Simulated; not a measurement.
# Fe2, PBE: a self-consistent calculation at fixed positions

Program: an electronic-structure code (development build), plane waves with its own PAW datasets. The cell is a known structure type with other elements put in, at an estimated volume. It was generated, and needn't be a real material.

## Input

Lengths are in Å, energies in eV and positions fractional. Keys for the starting density, mixing and convergence are left out.

```yaml
crystal:
  lattice:
    - [2.80352503, -0.10720244, -0.07263174]
    - [0.09985991, 3.05892947, 0.05381055]
    - [0.01381853, -0.00257489, 2.98747821]
  atoms:
    - { symbol: Fe, position: [0.983207054, 0.010438736, 0.009685894], spin: 3.55, spin_axis: [0.49481, -0.82042, -0.28649] }
    - { symbol: Fe, position: [0.512127165, 0.505397551, 0.489134772], spin: 3.55, spin_axis: [0.60122, -0.72711, 0.33142] }
kpoints:
  mp_grid: { grid: [6, 6, 6], shift: [0.5, 0.5, 0.0] }
magnetization:
  noncollinear: true
  spin_orbit: false
scf:
  occupations: { method: fermi_dirac, width: 0.0267 }
hamiltonian:
  pseudopotentials: { kind: paw }
  xc: pbe
basis:
  ecutwfc: 420
```

## Result

The moments were held by a constraint that the input above leaves out: spin_locking {"lock_directions": true}.

- Free energy: -8960.7174 eV per cell, -4480.3587 eV per atom (its zero depends on the PAW datasets)
- Energy extrapolated to zero smearing: -8960.7145 eV per cell
- Valence electrons: 32
- k-points at the start of the run: 108
- Spin: spinor wavefunctions
- Total spin moment of the cell: about (2.7, -3.9, 0.1) μB

Electrons near each atom are the smooth valence density's integral over a sphere (radii in Å: Fe 1.40). The spheres may overlap, only waves up to 11 Å⁻¹ are summed, and the values aren't ionic charges. The spin moments are the program's own, under a smooth weight round each atom that overlaps its neighbours', so an atom can show some of a neighbour's spin and they needn't add up to the total.

| Atom | Electrons | Spin moment (x, y, z), μB |
|---|---|---|
| Fe 1 | 15.69 | 1.22, -2.01, -0.69 |
| Fe 2 | 15.69 | 1.47, -1.79, 0.80 |

Long-wave Fourier components of the smooth valence density, as its integral over the cell times exp(-iG·r), in electrons:

| h k l | d, Å | Re | Im |
|---|---|---|---|
| 0 1 0 | 3.061 | -0.02 | -0.37 |
| 0 0 1 | 2.986 | 0.01 | -1.48 |
| 1 0 0 | 2.806 | -0.03 | 2.00 |
| 0 1 1 | 2.156 | 17.8 | -0.82 |
| 0 1 -1 | 2.120 | 17.6 | -0.94 |
| 1 -1 0 | 2.074 | 17.2 | 1.11 |
| 1 0 -1 | 2.067 | 17.0 | 0.19 |
| 1 1 0 | 2.062 | 17.1 | -0.60 |
| 1 0 1 | 2.024 | 16.9 | 0.31 |
| 1 -1 -1 | 1.726 | -0.15 | 2.43 |
| 1 1 -1 | 1.700 | 0.08 | 1.95 |
| 1 1 1 | 1.694 | 0.00 | 0.15 |
| 1 -1 1 | 1.682 | -0.04 | 0.58 |
| 0 2 0 | 1.530 | 12.2 | -1.21 |
